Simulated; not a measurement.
# Be8Si3, PBE: a self-consistent calculation at fixed positions

Program: an electronic-structure code (development build), plane waves with its own PAW datasets. The cell is a crystal's, with a point defect. It was generated, and needn't be a real material.

## Input

Lengths are in Å, energies in eV and positions fractional. Keys for the starting density, mixing and convergence are left out.

```yaml
crystal:
  lattice:
    - [-4.762178, -0.027409, -0.028766]
    - [0.028766, 0.067517, 4.776354]
    - [-2.339297, 4.757197, 2.441311]
  atoms:
    - { symbol: Be, position: [0.651073, 0.131851, 0.223988] }
    - { symbol: Be, position: [0.144418, 0.616643, 0.246215] }
    - { symbol: Be, position: [0.881368, 0.863631, 0.763473] }
    - { symbol: Be, position: [0.362381, 0.355982, 0.759439] }
    - { symbol: Be, position: [0.876241, 0.377176, 0.742448] }
    - { symbol: Be, position: [0.387531, 0.859469, 0.746497] }
    - { symbol: Be, position: [0.603352, 0.615418, 0.257265] }
    - { symbol: Be, position: [0.113604, 0.099398, 0.275136] }
    - { symbol: Si, position: [0.977076, 0.991847, 0.014718] }
    - { symbol: Si, position: [0.501074, 0.467141, 0.010954] }
    - { symbol: Si, position: [0.274464, 0.737047, 0.482138] }
kpoints:
  mp_grid: { grid: [4, 4, 4], shift: [0.5, 0.0, 0.5] }
magnetization:
  spin_polarized: false
scf:
  occupations: { method: fermi_dirac }
  lower_state_search: "off"
hamiltonian:
  pseudopotentials: { kind: paw }
  xc: pbe
basis:
  ecutwfc: 420
```

## Result

- Free energy: -2640.6699 eV per cell, -240.0609 eV per atom (its zero depends on the PAW datasets)
- Energy extrapolated to zero smearing: -2640.6219 eV per cell
- Valence electrons: 28
- k-points at the start of the run: 32
- Spin: not polarised

Electrons near each atom are the smooth valence density's integral over a sphere (radii in Å: Be 1.31, Si 1.40). The spheres may overlap, only waves up to 11 Å⁻¹ are summed, and the values aren't ionic charges.

| Atom | Electrons |
|---|---|
| Be 1 | 2.84 |
| Be 2 | 2.58 |
| Be 3 | 2.45 |
| Be 4 | 2.58 |
| Be 5 | 2.57 |
| Be 6 | 2.32 |
| Be 7 | 2.76 |
| Be 8 | 2.57 |
| Si 9 | 4.48 |
| Si 10 | 4.50 |
| Si 11 | 4.52 |

Long-wave Fourier components of the smooth valence density, as its integral over the cell times exp(-iG·r), in electrons:

| h k l | d, Å | Re | Im |
|---|---|---|---|
| 0 0 1 | 4.736 | 2.51 | -0.71 |
| 0 1 1 | 4.313 | 0.51 | -2.69 |
| 1 0 0 | 4.274 | -0.35 | -1.89 |
| 1 0 1 | 4.235 | -0.07 | 2.78 |
| 0 1 0 | 4.216 | -0.21 | 1.86 |
| 1 -1 0 | 3.392 | 1.60 | 0.49 |
| 1 1 1 | 3.352 | 1.51 | 0.01 |
| 1 -1 -1 | 2.795 | 2.49 | -0.29 |
| 1 1 2 | 2.751 | 2.59 | 0.19 |
| 1 -1 1 | 2.721 | 2.55 | -0.31 |
| 1 1 0 | 2.721 | 2.83 | 0.31 |
| 0 1 2 | 2.668 | -0.29 | 0.54 |
| 1 0 -1 | 2.645 | 0.11 | 0.89 |
| 1 0 2 | 2.618 | 0.27 | -0.41 |

This state isn't known to be the ground state.
